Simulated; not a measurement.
# Hg4Ti4Sn4, r2SCAN: a self-consistent calculation at fixed positions

Program: an electronic-structure code (development build), plane waves with its own PAW datasets. The cell is a known structure type with other elements put in, then strained and with its atoms displaced. It was generated, and needn't be a real material.

## Input

Lengths are in Å, energies in eV and positions fractional. Keys for the starting density, mixing and convergence are left out.

```yaml
crystal:
  lattice:
    - [-5.32303, -0.044059, 0.13771]
    - [2.421289, 0.264329, 9.88234]
    - [2.701025, 5.076869, 0.055704]
  atoms:
    - { symbol: Hg, position: [0.562775, 0.114517, 0.217102] }
    - { symbol: Hg, position: [0.750331, 0.37686, 0.301521] }
    - { symbol: Hg, position: [0.434024, 0.931626, 0.743755] }
    - { symbol: Hg, position: [0.287814, 0.610606, 0.706026] }
    - { symbol: Ti, position: [0.934724, 0.002175, 0.240648] }
    - { symbol: Ti, position: [0.257383, 0.513369, 0.282966] }
    - { symbol: Ti, position: [0.031552, 0.996293, 0.725854] }
    - { symbol: Ti, position: [0.710164, 0.493612, 0.70718] }
    - { symbol: Sn, position: [0.326493, 0.248758, 0.586215] }
    - { symbol: Sn, position: [0.964329, 0.255802, 0.918252] }
    - { symbol: Sn, position: [0.779256, 0.76179, 0.43283] }
    - { symbol: Sn, position: [0.049891, 0.758968, 0.087939] }
kpoints:
  mp_grid: { grid: [4, 2, 4], shift: [0.5, 0.5, 0.0] }
magnetization:
  spin_polarized: false
scf:
  occupations: { method: fermi_dirac }
  lower_state_search: "off"
hamiltonian:
  pseudopotentials: { kind: paw }
  xc: r2scan
basis:
  ecutwfc: 500
```

## Result

- Free energy: -89480.9588 eV per cell, -7456.7466 eV per atom (its zero depends on the PAW datasets)
- Energy extrapolated to zero smearing: -89480.7920 eV per cell
- Valence electrons: 184
- k-points at the start of the run: 16
- Spin: not polarised

Electrons near each atom are the smooth valence density's integral over a sphere (radii in Å: Hg 1.40, Ti 1.40, Sn 1.40). The spheres may overlap, only waves up to 11 Å⁻¹ are summed, and the values aren't ionic charges.

| Atom | Electrons |
|---|---|
| Hg 1 | 18.78 |
| Hg 2 | 18.70 |
| Hg 3 | 18.81 |
| Hg 4 | 18.68 |
| Ti 5 | 11.01 |
| Ti 6 | 10.82 |
| Ti 7 | 11.05 |
| Ti 8 | 10.84 |
| Sn 9 | 12.29 |
| Sn 10 | 12.26 |
| Sn 11 | 12.33 |
| Sn 12 | 12.26 |

Long-wave Fourier components of the smooth valence density, as its integral over the cell times exp(-iG·r), in electrons:

| h k l | d, Å | Re | Im |
|---|---|---|---|
| 0 1 0 | 9.932 | 4.79 | -5.15 |
| 0 0 1 | 5.050 | -13.2 | 1.16 |
| 0 2 0 | 4.966 | 10.8 | -0.68 |
| 1 0 -1 | 4.634 | -18.2 | 7.29 |
| 1 0 0 | 4.617 | -0.44 | 1.94 |
| 0 1 1 | 4.594 | -4.04 | -1.57 |
| 1 -1 -1 | 4.588 | -6.61 | -0.76 |
| 1 -1 0 | 4.480 | -15.4 | -6.09 |
| 0 1 -1 | 4.414 | 27.5 | -3.51 |
| 1 1 0 | 3.944 | 13.3 | 9.16 |
| 1 1 -1 | 3.895 | -23.7 | -0.12 |
| 1 -2 -1 | 3.815 | -0.52 | 5.50 |
| 1 -2 0 | 3.701 | 8.43 | -12.5 |
| 0 2 1 | 3.632 | -4.55 | 5.16 |

This state isn't known to be the ground state.
